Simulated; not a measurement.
# FeF6Rb2Na, PBEsol: a self-consistent calculation at fixed positions

Program: an electronic-structure code (development build), plane waves with its own PAW datasets. The cell is strained, with displaced atoms. It was generated, and needn't be a real material.

## Input

Lengths are in Å, energies in eV and positions fractional. Keys for the starting density, mixing and convergence are left out.

```yaml
crystal:
  lattice:
    - [-0.073497, 4.205522, 4.191249]
    - [4.253321, -0.0985, 4.216252]
    - [4.307776, 4.28498, -0.152955]
  atoms:
    - { symbol: Fe, position: [0.023152, 0.990101, 0.986451] }
    - { symbol: F, position: [0.749117, 0.209864, 0.228534] }
    - { symbol: F, position: [0.250072, 0.796728, 0.215913] }
    - { symbol: F, position: [0.225728, 0.787927, 0.751665] }
    - { symbol: F, position: [0.799911, 0.224938, 0.767993] }
    - { symbol: F, position: [0.223726, 0.244976, 0.766625] }
    - { symbol: F, position: [0.783099, 0.773689, 0.217682] }
    - { symbol: Rb, position: [0.250125, 0.267814, 0.251787] }
    - { symbol: Rb, position: [0.720042, 0.783356, 0.760338] }
    - { symbol: Na, position: [0.466507, 0.508844, 0.52292] }
kpoints:
  mp_grid: { grid: [4, 4, 4], shift: [0.0, 0.0, 0.5] }
magnetization:
  spin_polarized: true
  magnetic_field: -156.66
scf:
  occupations: { method: fermi_dirac }
hamiltonian:
  pseudopotentials: { kind: paw }
  xc: pbesol
basis:
  ecutwfc: 420
```

## Result

- Free energy: -17170.3593 eV per cell, -1717.0359 eV per atom (its zero depends on the PAW datasets)
- Energy extrapolated to zero smearing: -17170.3588 eV per cell
- Valence electrons: 85
- k-points at the start of the run: 32
- Spin: collinear
- Total spin moment of the cell: about -5.0 μB

Electrons near each atom are the smooth valence density's integral over a sphere (radii in Å: Fe 1.40, F 0.96, Rb 1.40, Na 1.40). The spheres may overlap, only waves up to 11 Å⁻¹ are summed, and the values aren't ionic charges. The spin moments are the program's own, from other spheres that don't overlap.

| Atom | Electrons | Spin moment, μB |
|---|---|---|
| Fe 1 | 16.05 | -3.84 |
| F 2 | 6.68 | -0.10 |
| F 3 | 6.69 | -0.11 |
| F 4 | 6.71 | -0.12 |
| F 5 | 6.70 | -0.13 |
| F 6 | 6.70 | -0.11 |
| F 7 | 6.68 | -0.12 |
| Rb 8 | 7.46 | 0.00 |
| Rb 9 | 7.45 | 0.00 |
| Na 10 | 8.40 | 0.00 |

Long-wave Fourier components of the smooth valence density, as its integral over the cell times exp(-iG·r), in electrons:

| h k l | d, Å | Re | Im |
|---|---|---|---|
| 0 0 1 | 5.072 | 11.3 | 2.47 |
| 0 1 0 | 4.987 | 13.7 | 0.88 |
| 1 0 0 | 4.948 | 9.96 | -3.92 |
| 1 1 1 | 4.836 | 11.9 | 0.08 |
| 0 1 1 | 4.316 | 21.8 | 1.58 |
| 1 0 1 | 4.292 | 21.8 | 2.48 |
| 1 1 0 | 4.276 | 21.1 | 0.10 |
| 0 1 -1 | 3.094 | 16.5 | 1.07 |
| 1 0 -1 | 3.084 | 15.1 | -0.84 |
| 1 -1 0 | 3.051 | 15.8 | 2.16 |
| 1 1 2 | 3.035 | 16.3 | -1.80 |
| 1 2 1 | 2.993 | 16.0 | -4.94 |
| 2 1 1 | 2.968 | 15.6 | 6.25 |
| 1 1 -1 | 2.632 | 0.68 | -3.68 |

This state isn't known to be the ground state.
